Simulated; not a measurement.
# Er2TmIn, PBE +U: a self-consistent calculation at fixed positions

Program: an electronic-structure code (development build), plane waves with its own PAW datasets. The cell is a known structure type with other elements put in, at an estimated volume. It was generated, and needn't be a real material.

## Input

Lengths are in Å, energies in eV and positions fractional. Keys for the starting density, mixing and convergence are left out.

```yaml
crystal:
  lattice:
    - [3.63136858, 0.0, 0.0]
    - [0.0, 3.63136858, 0.0]
    - [0.0, 0.0, 7.90852192]
  atoms:
    - { symbol: Er, position: [0.5, 0.5, 0.21628] }
    - { symbol: Er, position: [0.5, 0.5, 0.78372] }
    - { symbol: Tm, position: [0.0, 0.0, 0.0] }
    - { symbol: In, position: [0.0, 0.0, 0.5] }
kpoints:
  mp_grid: { grid: [5, 5, 3], shift: [0.5, 0.5, 0.0] }
magnetization:
  spin_polarized: true
scf:
  occupations: { method: fermi_dirac }
hamiltonian:
  pseudopotentials: { kind: paw }
  xc: pbe
  hubbard:
    projectors: all-electron-ortho-atomic
    sites: [{ species: Er, l: f, u_eff: 4.65 }]
basis:
  ecutwfc: 420
```

## Result

- Free energy: -42682.3751 eV per cell, -10670.5938 eV per atom (its zero depends on the PAW datasets)
- Energy extrapolated to zero smearing: -42682.2164 eV per cell
- Valence electrons: 80
- k-points at the start of the run: 38 (the crystal's symmetry wasn't imposed)
- Spin: collinear
- Total spin moment of the cell: about 5.0 μB

Electrons near each atom are the smooth valence density's integral over a sphere (radii in Å: Er 1.40, Tm 1.40, In 1.40). The spheres may overlap, only waves up to 11 Å⁻¹ are summed, and the values aren't ionic charges. The spin moments are the program's own, from other spheres that don't overlap.

| Atom | Electrons | Spin moment, μB |
|---|---|---|
| Er 1 | 19.97 | 3.02 |
| Er 2 | 19.97 | 3.02 |
| Tm 3 | 21.16 | -1.20 |
| In 4 | 11.42 | -0.01 |

Long-wave Fourier components of the smooth valence density, as its integral over the cell times exp(-iG·r), in electrons:

| h k l | d, Å | Re | Im |
|---|---|---|---|
| 0 0 1 | 7.909 | 18.2 | 0.00 |
| 0 0 2 | 3.954 | -3.14 | 0.00 |
| 0 1 0 | 3.631 | -5.93 | 0.00 |
| 1 0 0 | 3.631 | -5.93 | 0.00 |
| 0 1 1 | 3.300 | 1.94 | 0.00 |
| 0 1 -1 | 3.300 | 1.94 | 0.00 |
| 1 0 1 | 3.300 | 1.94 | 0.00 |
| 1 0 -1 | 3.300 | 1.94 | 0.00 |
| 0 1 2 | 2.675 | 45.4 | 0.01 |
| 0 1 -2 | 2.675 | 45.4 | -0.01 |
| 1 0 2 | 2.675 | 45.4 | -0.01 |
| 1 0 -2 | 2.675 | 45.4 | 0.01 |
| 0 0 3 | 2.636 | -7.55 | 0.00 |
| 1 1 0 | 2.568 | 46.3 | 0.00 |

This state isn't known to be the ground state. An open f shell has many self-consistent states, and a run often ends in a higher one.
